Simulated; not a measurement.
# NiBr2, a composed functional: a self-consistent calculation at fixed positions

Program: an electronic-structure code (development build), plane waves with its own PAW datasets. The cell is strained, with displaced atoms. It was generated, and needn't be a real material.

## Input

Lengths are in Å, energies in eV and positions fractional. Keys for the starting density, mixing and convergence are left out.

```yaml
crystal:
  lattice:
    - [1.873249, 3.280223, 0.010403]
    - [-1.81596, 3.247147, 0.023244]
    - [-0.040222, -2.143829, 5.985252]
  atoms:
    - { symbol: Ni, position: [0.070412, 0.002944, 0.052185], spin: 2.0 }
    - { symbol: Br, position: [0.27564, 0.38819, 0.780425] }
    - { symbol: Br, position: [0.839781, 0.628337, 0.266949] }
kpoints:
  mp_grid: { grid: [6, 6, 3], shift: [0, 0, 0] }
magnetization:
  spin_polarized: true
scf:
  occupations: { method: fermi_dirac }
hamiltonian:
  pseudopotentials: { kind: paw }
  xc: { preset: r2scan0, exx: 0.096 }
basis:
  ecutwfc: 500
```

## Result

- Free energy: -11431.3205 eV per cell, -3810.4402 eV per atom (its zero depends on the PAW datasets)
- Energy extrapolated to zero smearing: -11431.3205 eV per cell
- Valence electrons: 32
- k-points at the start of the run: 56
- Spin: collinear
- Total spin moment of the cell: about 2.0 μB

Electrons near each atom are the smooth valence density's integral over a sphere (radii in Å: Ni 1.38, Br 1.40). The spheres may overlap, only waves up to 11 Å⁻¹ are summed, and the values aren't ionic charges. The spin moments are the program's own, from other spheres that don't overlap.

| Atom | Electrons | Spin moment, μB |
|---|---|---|
| Ni 1 | 17.30 | 1.58 |
| Br 2 | 6.14 | 0.13 |
| Br 3 | 6.27 | 0.12 |

Long-wave Fourier components of the smooth valence density, as the integral over the cell of the density times exp(-iG·r), in electrons:

| h k l | d, Å | Re | Im |
|---|---|---|---|
| 0 0 1 | 5.996 | 16.0 | -5.29 |
| 1 1 -1 | 3.205 | 17.1 | -2.74 |
| 1 0 0 | 3.184 | 13.7 | -6.36 |
| 0 1 0 | 3.144 | 9.12 | -0.01 |
| 1 1 0 | 3.078 | 7.74 | -4.10 |
| 1 0 -1 | 3.046 | 7.87 | -0.33 |
| 0 0 2 | 2.998 | 5.21 | -6.55 |
| 0 1 -1 | 2.993 | 8.70 | 3.70 |
| 1 1 -2 | 2.628 | 16.1 | 2.05 |
| 1 0 1 | 2.625 | 12.7 | -10.8 |
| 0 1 1 | 2.614 | 14.4 | -4.81 |
| 1 1 1 | 2.430 | 6.60 | -7.35 |
| 1 0 -2 | 2.407 | 10.6 | 2.61 |
| 0 1 -2 | 2.372 | 11.6 | 7.59 |

This state isn't known to be the ground state.
